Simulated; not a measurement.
# P4Ga, Hartree-Fock: a self-consistent calculation at fixed positions

Program: an electronic-structure code (development build), plane waves with its own PAW datasets. The cell is a known structure type with other elements put in, at an estimated volume. It was generated, and needn't be a real material.

## Input

Lengths are in Å, energies in eV and positions fractional. Keys for the starting density, mixing and convergence are left out.

```yaml
crystal:
  lattice:
    - [-3.054634, 3.054634, 3.054634]
    - [3.054634, -3.054634, 3.054634]
    - [3.054634, 3.054634, -3.054634]
  atoms:
    - { symbol: P, position: [0.3496, 0.3496, 0.3496] }
    - { symbol: P, position: [0.6504, 0.0, 0.0] }
    - { symbol: P, position: [0.0, 0.0, 0.6504] }
    - { symbol: P, position: [0.0, 0.6504, 0.0] }
    - { symbol: Ga, position: [0.0, 0.0, 0.0] }
kpoints:
  mp_grid: { grid: [3, 3, 3], shift: [0, 0, 0] }
magnetization:
  spin_polarized: false
scf:
  occupations: { method: cold, width: 0.2939 }
hamiltonian:
  pseudopotentials: { kind: paw }
  xc: hf
basis:
  ecutwfc: 420
```

## Result

The hybrid ran on the mesh above. Its free energy and density were then corrected to a 4×4×4 mesh, by adding the change that a PBE run showed between the two meshes.

- Free energy: -6692.1515 eV per cell, -1338.4303 eV per atom (its zero depends on the PAW datasets)
- Valence electrons: 33
- k-points at the start of the run: 4
- Spin: not polarised

Electrons near each atom are the smooth valence density's integral over a sphere (radii in Å: P 1.39, Ga 1.40). The spheres may overlap, only waves up to 11 Å⁻¹ are summed, and the values aren't ionic charges.

| Atom | Electrons |
|---|---|
| P 1 | 4.54 |
| P 2 | 4.54 |
| P 3 | 4.54 |
| P 4 | 4.54 |
| Ga 5 | 14.77 |

Long-wave Fourier components of the smooth valence density, as its integral over the cell times exp(-iG·r), in electrons:

| h k l | d, Å | Re | Im |
|---|---|---|---|
| 0 0 1 | 4.320 | 13.1 | 0.00 |
| 0 1 0 | 4.320 | 13.1 | 0.00 |
| 0 1 -1 | 4.320 | 13.1 | 0.00 |
| 1 0 0 | 4.320 | 13.1 | 0.00 |
| 1 0 -1 | 4.320 | 13.1 | 0.00 |
| 1 -1 0 | 4.320 | 13.1 | 0.00 |
| 1 1 -1 | 3.055 | 5.35 | 0.00 |
| 1 -1 1 | 3.055 | 5.35 | 0.00 |
| 1 -1 -1 | 3.055 | 5.35 | 0.00 |
| 0 1 1 | 2.494 | 7.78 | 2.45 |
| 0 1 -2 | 2.494 | 7.78 | 2.45 |
| 0 2 -1 | 2.494 | 7.78 | -2.45 |
| 1 0 1 | 2.494 | 7.78 | 2.45 |
| 1 1 0 | 2.494 | 7.78 | 2.45 |

This state isn't known to be the ground state.
